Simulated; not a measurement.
# SiRu7La5, a composed functional: a self-consistent calculation at fixed positions

Program: an electronic-structure code (development build), plane waves with its own PAW datasets. The system is an isolated atom, molecule or cluster in a periodic box.

## Input

Lengths are in Å, energies in eV and positions fractional. Keys for the starting density, mixing and convergence are left out.

```yaml
crystal:
  lattice:
    - [18.90065, 0.0, 0.0]
    - [0.0, 18.90065, 0.0]
    - [0.0, 0.0, 18.90065]
  atoms:
    - { symbol: Si, position: [0.5, 0.5, 0.5] }
    - { symbol: Ru, position: [0.391232394, 0.5, 0.564123551] }
    - { symbol: La, position: [0.391232394, 0.391232394, 0.435876449] }
    - { symbol: Ru, position: [0.5, 0.391232394, 0.564123551] }
    - { symbol: La, position: [0.5, 0.5, 0.692370652] }
    - { symbol: Ru, position: [0.5, 0.608767606, 0.564123551] }
    - { symbol: La, position: [0.608767606, 0.608767606, 0.435876449] }
    - { symbol: Ru, position: [0.608767606, 0.5, 0.564123551] }
    - { symbol: La, position: [0.391232394, 0.608767606, 0.435876449] }
    - { symbol: Ru, position: [0.608767606, 0.5, 0.307629348] }
    - { symbol: Ru, position: [0.5, 0.608767606, 0.307629348] }
    - { symbol: Ru, position: [0.391232394, 0.5, 0.307629348] }
    - { symbol: La, position: [0.608767606, 0.391232394, 0.435876449] }
kpoints:
  mp_grid: { grid: [1, 1, 1], shift: [0.0, 0.0, 0.0] }
magnetization:
  spin_polarized: false
scf:
  occupations: { method: fermi_dirac }
  lower_state_search: "off"
hamiltonian:
  pseudopotentials: { kind: paw }
  xc: { exchange: { slater: 0.5, rpw86: 0.5 }, correlation: lda }
total_charge: 1
basis:
  ecutwfc: 420
```

## Result

- Free energy: -72782.2561 eV per cell, -5598.6351 eV per atom (its zero depends on the PAW datasets)
- Energy extrapolated to zero smearing: -72781.7163 eV per cell
- Valence electrons: 170
- k-points at the start of the run: 1
- Spin: not polarised

Electrons near each atom are the smooth valence density's integral over a sphere (radii in Å: Si 1.40, Ru 1.40, La 1.40). The spheres may overlap, only waves up to 11 Å⁻¹ are summed, and the values aren't ionic charges.

| Atom | Electrons |
|---|---|
| Si 1 | 3.85 |
| Ru 2 | 14.96 |
| La 3 | 8.17 |
| Ru 4 | 14.95 |
| La 5 | 8.14 |
| Ru 6 | 14.96 |
| La 7 | 8.18 |
| Ru 8 | 14.96 |
| La 9 | 8.18 |
| Ru 10 | 14.68 |
| Ru 11 | 14.70 |
| Ru 12 | 14.68 |
| La 13 | 8.17 |

Long-wave Fourier components of the smooth valence density, as its integral over the cell times exp(-iG·r), in electrons:

| h k l | d, Å | Re | Im |
|---|---|---|---|
| 0 0 1 | 18.901 | -121 | -26.2 |
| 0 1 0 | 18.901 | -147 | 10.0 |
| 1 0 0 | 18.901 | -143 | 0.00 |
| 0 1 1 | 13.365 | 112 | 18.4 |
| 0 1 -1 | 13.365 | 93.7 | -25.4 |
| 1 0 1 | 13.365 | 102 | 18.5 |
| 1 0 -1 | 13.365 | 102 | -18.5 |
| 1 1 0 | 13.365 | 123 | -9.87 |
| 1 -1 0 | 13.365 | 123 | 9.87 |
| 1 1 1 | 10.912 | -95.1 | -11.7 |
| 1 1 -1 | 10.912 | -76.8 | 18.6 |
| 1 -1 1 | 10.912 | -76.8 | -18.6 |
| 1 -1 -1 | 10.912 | -95.1 | 11.7 |
| 0 0 2 | 9.450 | 31.0 | 7.04 |

This state isn't known to be the ground state.
